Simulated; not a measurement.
# C8Sc6Rh2, a composed functional: a self-consistent calculation at fixed positions

Program: an electronic-structure code (development build), plane waves with its own PAW datasets. The cell is strained, with displaced atoms. It was generated, and needn't be a real material.

## Input

Lengths are in Å, energies in eV and positions fractional. Keys for the starting density, mixing and convergence are left out.

```yaml
crystal:
  lattice:
    - [5.663568, 0.000964, -0.006382]
    - [2.830729, -6.166376, -0.008888]
    - [1.574826, -0.004736, -5.412114]
  atoms:
    - { symbol: C, position: [0.295567, 0.264007, 0.934054] }
    - { symbol: C, position: [0.436141, 0.260058, 0.073645] }
    - { symbol: C, position: [0.696082, 0.759379, 0.081996] }
    - { symbol: C, position: [0.550618, 0.736757, 0.910113] }
    - { symbol: Sc, position: [0.331686, 0.376108, 0.504508] }
    - { symbol: Sc, position: [0.670719, 0.630633, 0.505241] }
    - { symbol: Sc, position: [0.781521, 0.995072, 0.728173] }
    - { symbol: Sc, position: [0.238288, 0.985735, 0.241252] }
    - { symbol: C, position: [0.052788, 0.749585, 0.426579] }
    - { symbol: C, position: [0.22184, 0.728171, 0.577642] }
    - { symbol: C, position: [0.917324, 0.274106, 0.592801] }
    - { symbol: C, position: [0.786699, 0.251753, 0.428553] }
    - { symbol: Rh, position: [0.259619, 0.011301, 0.744718] }
    - { symbol: Rh, position: [0.730646, 0.004521, 0.267035] }
    - { symbol: Sc, position: [0.187428, 0.643201, 0.000554] }
    - { symbol: Sc, position: [0.82769, 0.341229, 0.999922] }
kpoints:
  mp_grid: { grid: [4, 3, 4], shift: [0.5, 0.0, 0.0] }
magnetization:
  spin_polarized: false
scf:
  occupations: { method: gaussian, width: 0.1987 }
  lower_state_search: "off"
hamiltonian:
  pseudopotentials: { kind: paw }
  xc: { exchange: r2scan, correlation: pbesol }
basis:
  ecutwfc: 500
```

## Result

- Free energy: -27740.0250 eV per cell, -1733.7516 eV per atom (its zero depends on the PAW datasets)
- Energy extrapolated to zero smearing: -27739.9935 eV per cell
- Valence electrons: 132
- k-points at the start of the run: 24
- Spin: not polarised

Electrons near each atom are the smooth valence density's integral over a sphere (radii in Å: C 1.06, Sc 1.40, Rh 1.40). The spheres may overlap, only waves up to 11 Å⁻¹ are summed, and the values aren't ionic charges.

| Atom | Electrons |
|---|---|
| C 1 | 4.46 |
| C 2 | 4.43 |
| C 3 | 4.03 |
| C 4 | 4.05 |
| Sc 5 | 9.77 |
| Sc 6 | 9.81 |
| Sc 7 | 9.95 |
| Sc 8 | 9.89 |
| C 9 | 4.24 |
| C 10 | 4.24 |
| C 11 | 4.21 |
| C 12 | 4.30 |
| Rh 13 | 16.58 |
| Rh 14 | 16.64 |
| Sc 15 | 9.76 |
| Sc 16 | 9.75 |

Long-wave Fourier components of the smooth valence density, as its integral over the cell times exp(-iG·r), in electrons:

| h k l | d, Å | Re | Im |
|---|---|---|---|
| 0 1 0 | 6.167 | 23.3 | -0.53 |
| 0 0 1 | 5.410 | -2.76 | 1.03 |
| 1 0 0 | 4.976 | -2.11 | -0.26 |
| 1 1 0 | 4.973 | 3.66 | 0.65 |
| 1 1 1 | 4.246 | 13.8 | -2.71 |
| 1 0 1 | 4.244 | 15.8 | -2.21 |
| 0 1 1 | 4.071 | 0.69 | -2.00 |
| 0 1 -1 | 4.063 | -1.40 | -0.03 |
| 1 -1 0 | 3.280 | -0.89 | 1.75 |
| 1 2 0 | 3.278 | -1.85 | -0.72 |
| 1 0 -1 | 3.269 | -9.94 | -4.59 |
| 1 1 -1 | 3.266 | -13.9 | -2.22 |
| 0 2 0 | 3.083 | 11.0 | -0.34 |
| 1 2 1 | 3.043 | -6.96 | -4.01 |

This state isn't known to be the ground state.
